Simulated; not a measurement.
# O2, a composed functional: a self-consistent calculation at fixed positions

Program: an electronic-structure code (development build), plane waves with its own PAW datasets. The system is an isolated atom, molecule or cluster in a periodic box.

## Input

Lengths are in Å, energies in eV and positions fractional. Keys for the starting density, mixing and convergence are left out.

```yaml
crystal:
  lattice:
    - [12.838679, 0.0, 0.0]
    - [0.0, 11.197473, 0.0]
    - [0.0, 0.0, 10.704829]
  atoms:
    - { symbol: O, position: [0.074452, 0.744176, 0.32997] }
    - { symbol: O, position: [0.165824, 0.688449, 0.328117] }
kpoints:
  mp_grid: { grid: [1, 1, 1], shift: [0.0, 0.0, 0.0] }
magnetization:
  spin_polarized: false
scf:
  occupations: { method: gaussian, width: 0.0103 }
  lower_state_search: "off"
hamiltonian:
  pseudopotentials: { kind: paw }
  xc: { exchange: { rpw86: 0.83, b88: 0.17 }, correlation: lyp }
basis:
  ecutwfc: 420
```

## Result

- Free energy: -1139.7793 eV per cell, -569.8897 eV per atom (its zero depends on the PAW datasets)
- Energy extrapolated to zero smearing: -1139.7735 eV per cell
- Valence electrons: 12
- k-points at the start of the run: 1
- Spin: not polarised

Electrons near each atom are the smooth valence density's integral over a sphere (radii in Å: O 0.95). The spheres may overlap, only waves up to 11 Å⁻¹ are summed, and the values aren't ionic charges.

| Atom | Electrons |
|---|---|
| O 1 | 5.54 |
| O 2 | 5.54 |

Long-wave Fourier components of the smooth valence density, as its integral over the cell times exp(-iG·r), in electrons:

| h k l | d, Å | Re | Im |
|---|---|---|---|
| 1 0 0 | 12.839 | 8.21 | -7.72 |
| 0 1 0 | 11.197 | -2.41 | 11.2 |
| 0 0 1 | 10.705 | -5.55 | -10.2 |
| 1 1 0 | 8.439 | 5.87 | 9.72 |
| 1 -1 0 | 8.439 | -8.41 | -5.80 |
| 1 0 1 | 8.222 | -10.4 | -3.44 |
| 1 0 -1 | 8.222 | 2.78 | 10.5 |
| 0 1 1 | 7.738 | 10.7 | -3.13 |
| 0 1 -1 | 7.738 | -8.48 | -7.26 |
| 1 1 1 | 6.627 | 5.58 | -9.51 |
| 1 1 -1 | 6.627 | -11.0 | 0.51 |
| 1 -1 1 | 6.627 | -1.07 | 9.89 |
| 1 -1 -1 | 6.627 | 8.81 | -4.47 |
| 2 0 0 | 6.419 | 0.56 | -9.23 |

This state isn't known to be the ground state.
